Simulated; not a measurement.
# Cu3NbS4, PBEsol: a self-consistent calculation at fixed positions

Program: an electronic-structure code (development build), plane waves with its own PAW datasets. The cell matches entry 2206580 of the Crystallography Open Database, at 1.000 times its volume per atom.

## Input

Lengths are in Å, energies in eV and positions fractional. Keys for the starting density, mixing and convergence are left out.

```yaml
crystal:
  lattice:
    - [5.499834, 0.0, 0.0]
    - [0.0, 5.499834, 0.0]
    - [0.0, 0.0, 5.499834]
  atoms:
    - { symbol: Cu, position: [0.5, 0.0, 0.0] }
    - { symbol: Cu, position: [0.0, 0.5, 0.0] }
    - { symbol: Cu, position: [0.0, 0.0, 0.5] }
    - { symbol: Nb, position: [0.0, 0.0, 0.0] }
    - { symbol: S, position: [0.2426, 0.2426, 0.2426] }
    - { symbol: S, position: [0.2426, 0.7574, 0.7574] }
    - { symbol: S, position: [0.7574, 0.7574, 0.2426] }
    - { symbol: S, position: [0.7574, 0.2426, 0.7574] }
kpoints:
  mp_grid: { grid: [4, 4, 4], shift: [0.5, 0.5, 0.5] }
magnetization:
  spin_polarized: false
scf:
  occupations: { method: cold, width: 0.2745 }
  lower_state_search: "off"
hamiltonian:
  pseudopotentials: { kind: paw }
  xc: pbesol
basis:
  ecutwfc: 420
```

## Result

- Free energy: -27806.2237 eV per cell, -3475.7780 eV per atom (its zero depends on the PAW datasets)
- Energy extrapolated to zero smearing: -27806.2237 eV per cell
- Valence electrons: 94
- k-points at the start of the run: 4
- Spin: not polarised

Electrons near each atom are the smooth valence density's integral over a sphere (radii in Å: Cu 1.40, Nb 1.40, S 1.32). The spheres may overlap, only waves up to 11 Å⁻¹ are summed, and the values aren't ionic charges.

| Atom | Electrons |
|---|---|
| Cu 1 | 18.76 |
| Cu 2 | 18.76 |
| Cu 3 | 18.76 |
| Nb 4 | 11.81 |
| S 5 | 5.44 |
| S 6 | 5.44 |
| S 7 | 5.44 |
| S 8 | 5.44 |

Long-wave Fourier components of the smooth valence density, as its integral over the cell times exp(-iG·r), in electrons:

| h k l | d, Å | Re | Im |
|---|---|---|---|
| 0 0 1 | 5.500 | 28.6 | 0.00 |
| 0 1 0 | 5.500 | 28.6 | 0.00 |
| 1 0 0 | 5.500 | 28.6 | 0.00 |
| 0 1 1 | 3.889 | -7.40 | 0.00 |
| 0 1 -1 | 3.889 | -7.40 | 0.00 |
| 1 0 1 | 3.889 | -7.40 | 0.00 |
| 1 0 -1 | 3.889 | -7.40 | 0.00 |
| 1 1 0 | 3.889 | -7.40 | 0.00 |
| 1 -1 0 | 3.889 | -7.40 | 0.00 |
| 1 1 1 | 3.175 | -37.5 | 11.3 |
| 1 1 -1 | 3.175 | -37.5 | -11.3 |
| 1 -1 1 | 3.175 | -37.5 | -11.3 |
| 1 -1 -1 | 3.175 | -37.5 | 11.3 |
| 0 0 2 | 2.750 | 39.3 | 0.00 |

This state isn't known to be the ground state.
